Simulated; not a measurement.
# Si2Mg2O6, a composed functional: a self-consistent calculation at fixed positions

Program: an electronic-structure code (development build), plane waves with its own PAW datasets. The cell is a slab in vacuum. It was generated, and needn't be a real material.

## Input

Lengths are in Å, energies in eV and positions fractional. Keys for the starting density, mixing and convergence are left out.

```yaml
crystal:
  lattice:
    - [4.896595, 0.0, 0.0]
    - [2.453966, -4.247024, 0.0]
    - [0.0, 0.0, 20.69522192]
  atoms:
    - { symbol: Si, position: [0.123408, 0.164735, 0.41072283] }
    - { symbol: Si, position: [0.764735, 0.802299, 0.41614389] }
    - { symbol: Mg, position: [0.135379, 0.141241, 0.54214241] }
    - { symbol: Mg, position: [0.439778, 0.45328, 0.50207157] }
    - { symbol: O, position: [0.865187, 0.432501, 0.45600385] }
    - { symbol: O, position: [0.476137, 0.081809, 0.4677817] }
    - { symbol: O, position: [0.109799, 0.850319, 0.46059212] }
    - { symbol: O, position: [0.780774, 0.122919, 0.58522621] }
    - { symbol: O, position: [0.148386, 0.507651, 0.58927718] }
    - { symbol: O, position: [0.505616, 0.750022, 0.58766146] }
kpoints:
  mp_grid: { grid: [4, 4, 1], shift: [0.0, 0.0, 0.0] }
magnetization:
  spin_polarized: false
scf:
  occupations: { method: fermi_dirac }
  lower_state_search: "off"
hamiltonian:
  pseudopotentials: { kind: paw }
  xc: { exchange: { pbe: 0.53, b88: 0.47 }, correlation: pbe }
efield:
  axis: 3
  dipole_correction: true
basis:
  ecutwfc: 420
```

## Result

- Free energy: -8525.4130 eV per cell, -852.5413 eV per atom (its zero depends on the PAW datasets)
- Energy extrapolated to zero smearing: -8525.2812 eV per cell
- Valence electrons: 64
- k-points at the start of the run: 10
- Spin: not polarised

Electrons near each atom are the smooth valence density's integral over a sphere (radii in Å: Si 1.40, Mg 1.40, O 0.95). The spheres may overlap, only waves up to 11 Å⁻¹ are summed, and the values aren't ionic charges.

| Atom | Electrons |
|---|---|
| Si 1 | 4.77 |
| Si 2 | 4.10 |
| Mg 3 | 9.51 |
| Mg 4 | 9.57 |
| O 5 | 5.94 |
| O 6 | 5.85 |
| O 7 | 5.74 |
| O 8 | 5.28 |
| O 9 | 5.28 |
| O 10 | 5.25 |

Long-wave Fourier components of the smooth valence density, as its integral over the cell times exp(-iG·r), in electrons:

| h k l | d, Å | Re | Im |
|---|---|---|---|
| 0 0 1 | 20.695 | -58.6 | 3.86 |
| 0 0 2 | 10.348 | 44.3 | -6.42 |
| 0 0 3 | 6.898 | -26.2 | 6.55 |
| 0 0 4 | 5.174 | 9.46 | -3.73 |
| 0 1 0 | 4.247 | 0.56 | -7.03 |
| 1 1 0 | 4.245 | 2.47 | -3.74 |
| 1 0 0 | 4.240 | 0.67 | -7.56 |
| 0 1 1 | 4.160 | 0.29 | 6.17 |
| 0 1 -1 | 4.160 | -0.98 | 7.98 |
| 1 1 1 | 4.158 | -3.18 | 5.08 |
| 1 1 -1 | 4.158 | -2.39 | 1.78 |
| 1 0 1 | 4.154 | 1.21 | 6.50 |
| 1 0 -1 | 4.154 | -1.62 | 8.52 |
| 0 0 5 | 4.139 | 2.02 | -1.50 |

This state isn't known to be the ground state.
